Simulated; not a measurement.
# BaTe, ωPBEh: a self-consistent calculation at fixed positions

Program: an electronic-structure code (development build), plane waves with its own PAW datasets. The cell matches entry 1010423 of the Crystallography Open Database, at 1.112 times its volume per atom.

## Input

Lengths are in Å, energies in eV and positions fractional. Keys for the starting density, mixing and convergence are left out.

```yaml
crystal:
  lattice:
    - [0.0, 3.532578, 3.532578]
    - [3.532578, 0.0, 3.532578]
    - [3.532578, 3.532578, 0.0]
  atoms:
    - { symbol: Ba, position: [0.0, 0.0, 0.0] }
    - { symbol: Te, position: [0.5, 0.5, 0.5] }
kpoints:
  mp_grid: { grid: [3, 3, 3], shift: [0, 0, 0] }
magnetization:
  spin_polarized: false
scf:
  occupations: { method: fermi_dirac }
hamiltonian:
  pseudopotentials: { kind: paw }
  xc: wpbeh
basis:
  ecutwfc: 420
```

## Result

The hybrid ran on the mesh above. Its free energy and density were then corrected to a 5×5×5 mesh, by adding the change that a PBE run showed between the two meshes.

- Free energy: -12934.9364 eV per cell, -6467.4682 eV per atom (its zero depends on the PAW datasets)
- Valence electrons: 26
- k-points at the start of the run: 4
- Spin: not polarised

Electrons near each atom are the smooth valence density's integral over a sphere (radii in Å: Ba 1.40, Te 1.40). The spheres may overlap, only waves up to 11 Å⁻¹ are summed, and the values aren't ionic charges.

| Atom | Electrons |
|---|---|
| Ba 1 | 7.31 |
| Te 2 | 14.20 |

Long-wave Fourier components of the smooth valence density, as its integral over the cell times exp(-iG·r), in electrons:

| h k l | d, Å | Re | Im |
|---|---|---|---|
| 0 0 1 | 4.079 | -6.60 | 0.00 |
| 0 1 0 | 4.079 | -6.60 | 0.00 |
| 1 0 0 | 4.079 | -6.60 | 0.00 |
| 1 1 1 | 4.079 | -6.60 | 0.00 |
| 0 1 1 | 3.533 | 15.2 | 0.00 |
| 1 0 1 | 3.533 | 15.2 | 0.00 |
| 1 1 0 | 3.533 | 15.2 | 0.00 |
| 0 1 -1 | 2.498 | 10.0 | 0.00 |
| 1 0 -1 | 2.498 | 10.0 | 0.00 |
| 1 1 2 | 2.498 | 10.0 | 0.00 |
| 1 2 1 | 2.498 | 10.0 | 0.00 |
| 1 -1 0 | 2.498 | 10.0 | 0.00 |
| 2 1 1 | 2.498 | 10.0 | 0.00 |
| 0 1 2 | 2.130 | -5.06 | 0.00 |

This state isn't known to be the ground state.
